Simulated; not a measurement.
# Cs2Co2Cl6, a composed functional +U: a self-consistent calculation at fixed positions

Program: an electronic-structure code (development build), plane waves with its own PAW datasets. The cell is strained, with displaced atoms. It was generated, and needn't be a real material.

## Input

Lengths are in Å, energies in eV and positions fractional. Keys for the starting density, mixing and convergence are left out.

```yaml
crystal:
  lattice:
    - [7.151025, -0.023643, -0.04567]
    - [-3.595988, 6.108366, 0.017783]
    - [-0.038248, -0.004885, 6.064152]
  atoms:
    - { symbol: Cs, position: [0.342987, 0.682353, 0.77556] }
    - { symbol: Cs, position: [0.655317, 0.329931, 0.245116] }
    - { symbol: Co, position: [0.01559, 0.981697, 0.010877] }
    - { symbol: Co, position: [0.002233, 0.014698, 0.537925] }
    - { symbol: Cl, position: [0.144593, 0.825264, 0.248976] }
    - { symbol: Cl, position: [0.286203, 0.139035, 0.73876] }
    - { symbol: Cl, position: [0.154008, 0.305251, 0.30474] }
    - { symbol: Cl, position: [0.859407, 0.164183, 0.683114] }
    - { symbol: Cl, position: [0.646336, 0.811215, 0.237012] }
    - { symbol: Cl, position: [0.861824, 0.650006, 0.776716] }
kpoints:
  mp_grid: { grid: [3, 3, 3], shift: [0.5, 0.5, 0.5] }
magnetization:
  spin_polarized: false
scf:
  occupations: { method: fermi_dirac }
  lower_state_search: "off"
hamiltonian:
  pseudopotentials: { kind: paw }
  xc: { exchange: { rpbe: 0.19, slater: 0.81 }, correlation: lda }
  hubbard:
    projectors: all-electron-ortho-atomic
    sites: [{ species: Co, l: d, u: 3.05, j: 0.76 }]
basis:
  ecutwfc: 420
```

## Result

- Free energy: -27599.2187 eV per cell, -2759.9219 eV per atom (its zero depends on the PAW datasets)
- Energy extrapolated to zero smearing: -27599.0469 eV per cell
- Valence electrons: 94
- k-points at the start of the run: 14
- Spin: not polarised

Electrons near each atom are the smooth valence density's integral over a sphere (radii in Å: Cs 1.40, Co 1.39, Cl 1.28). The spheres may overlap, only waves up to 11 Å⁻¹ are summed, and the values aren't ionic charges.

| Atom | Electrons |
|---|---|
| Cs 1 | 6.68 |
| Cs 2 | 6.68 |
| Co 3 | 16.28 |
| Co 4 | 16.93 |
| Cl 5 | 6.20 |
| Cl 6 | 6.30 |
| Cl 7 | 6.19 |
| Cl 8 | 6.35 |
| Cl 9 | 6.14 |
| Cl 10 | 6.16 |

Eigenvalues of the Hubbard occupation matrices (for one spin):

- Co 3 3d: 0.46 0.47 0.98 0.99 0.99
- Co 4 3d: 0.44 0.48 0.98 0.98 0.99

Long-wave Fourier components of the smooth valence density, as its integral over the cell times exp(-iG·r), in electrons:

| h k l | d, Å | Re | Im |
|---|---|---|---|
| 1 -1 0 | 6.186 | 31.2 | -2.70 |
| 1 0 0 | 6.150 | 33.4 | -3.24 |
| 0 1 0 | 6.096 | 31.3 | 1.08 |
| 0 0 1 | 6.064 | -1.66 | 2.18 |
| 1 -1 -1 | 4.352 | 0.66 | -8.71 |
| 1 0 -1 | 4.344 | -4.15 | -5.49 |
| 1 -1 1 | 4.309 | -1.62 | -5.60 |
| 0 1 -1 | 4.303 | -0.94 | 5.47 |
| 0 1 1 | 4.296 | -1.20 | 11.1 |
| 1 0 1 | 4.293 | -0.07 | 4.17 |
| 2 -1 0 | 3.575 | 25.9 | -6.70 |
| 1 -2 0 | 3.544 | 25.8 | 1.25 |
| 1 1 0 | 3.523 | 26.7 | -5.19 |
| 2 -1 -1 | 3.097 | 0.35 | -8.07 |

This state isn't known to be the ground state.
